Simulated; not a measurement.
# CaAl2Ge2, HSE06: a self-consistent calculation at fixed positions

Program: an electronic-structure code (development build), plane waves with its own PAW datasets. The cell matches entry 8101147 of the Crystallography Open Database, at 1.011 times its volume per atom.

## Input

Lengths are in Å, energies in eV and positions fractional. Keys for the starting density, mixing and convergence are left out.

```yaml
crystal:
  lattice:
    - [4.191559, 0.0, 0.0]
    - [-2.09578, 3.630001, 0.0]
    - [0.0, 0.0, 7.203612]
  atoms:
    - { symbol: Ca, position: [0.0, 0.0, 0.0] }
    - { symbol: Al, position: [0.3333, 0.6667, 0.6293] }
    - { symbol: Al, position: [0.6667, 0.3333, 0.3707] }
    - { symbol: Ge, position: [0.3333, 0.6667, 0.26217] }
    - { symbol: Ge, position: [0.6667, 0.3333, 0.73783] }
kpoints:
  mp_grid: { grid: [3, 3, 2], shift: [0, 0, 0] }
magnetization:
  spin_polarized: false
scf:
  occupations: { method: gaussian, width: 0.0601 }
hamiltonian:
  pseudopotentials: { kind: paw }
  xc: hse06
basis:
  ecutwfc: 420
```

## Result

The hybrid ran on the mesh above. Its free energy and density were then corrected to a 5×5×3 mesh, by adding the change that a PBE run showed between the two meshes.

- Free energy: -11487.1642 eV per cell, -2297.4328 eV per atom (its zero depends on the PAW datasets)
- Valence electrons: 44
- k-points at the start of the run: 8
- Spin: not polarised

Electrons near each atom are the smooth valence density's integral over a sphere (radii in Å: Ca 1.40, Al 1.40, Ge 1.40). The spheres may overlap, only waves up to 11 Å⁻¹ are summed, and the values aren't ionic charges.

| Atom | Electrons |
|---|---|
| Ca 1 | 8.44 |
| Al 2 | 2.11 |
| Al 3 | 2.11 |
| Ge 4 | 13.24 |
| Ge 5 | 13.24 |

Long-wave Fourier components of the smooth valence density, as its integral over the cell times exp(-iG·r), in electrons:

| h k l | d, Å | Re | Im |
|---|---|---|---|
| 0 0 1 | 7.204 | 3.65 | 0.00 |
| 0 1 0 | 3.630 | -5.32 | 0.00 |
| 1 0 0 | 3.630 | -5.32 | 0.00 |
| 1 -1 0 | 3.630 | -5.33 | 0.00 |
| 0 0 2 | 3.602 | -15.0 | 0.00 |
| 0 1 1 | 3.242 | 23.9 | 0.00 |
| 0 1 -1 | 3.242 | -9.66 | 0.00 |
| 1 0 1 | 3.242 | -9.66 | 0.00 |
| 1 0 -1 | 3.242 | 23.9 | 0.00 |
| 1 -1 1 | 3.242 | 23.9 | 0.00 |
| 1 -1 -1 | 3.242 | -9.65 | 0.00 |
| 0 1 2 | 2.557 | 11.5 | 0.00 |
| 0 1 -2 | 2.557 | 15.6 | 0.00 |
| 1 0 2 | 2.557 | 15.6 | 0.00 |

This state isn't known to be the ground state.
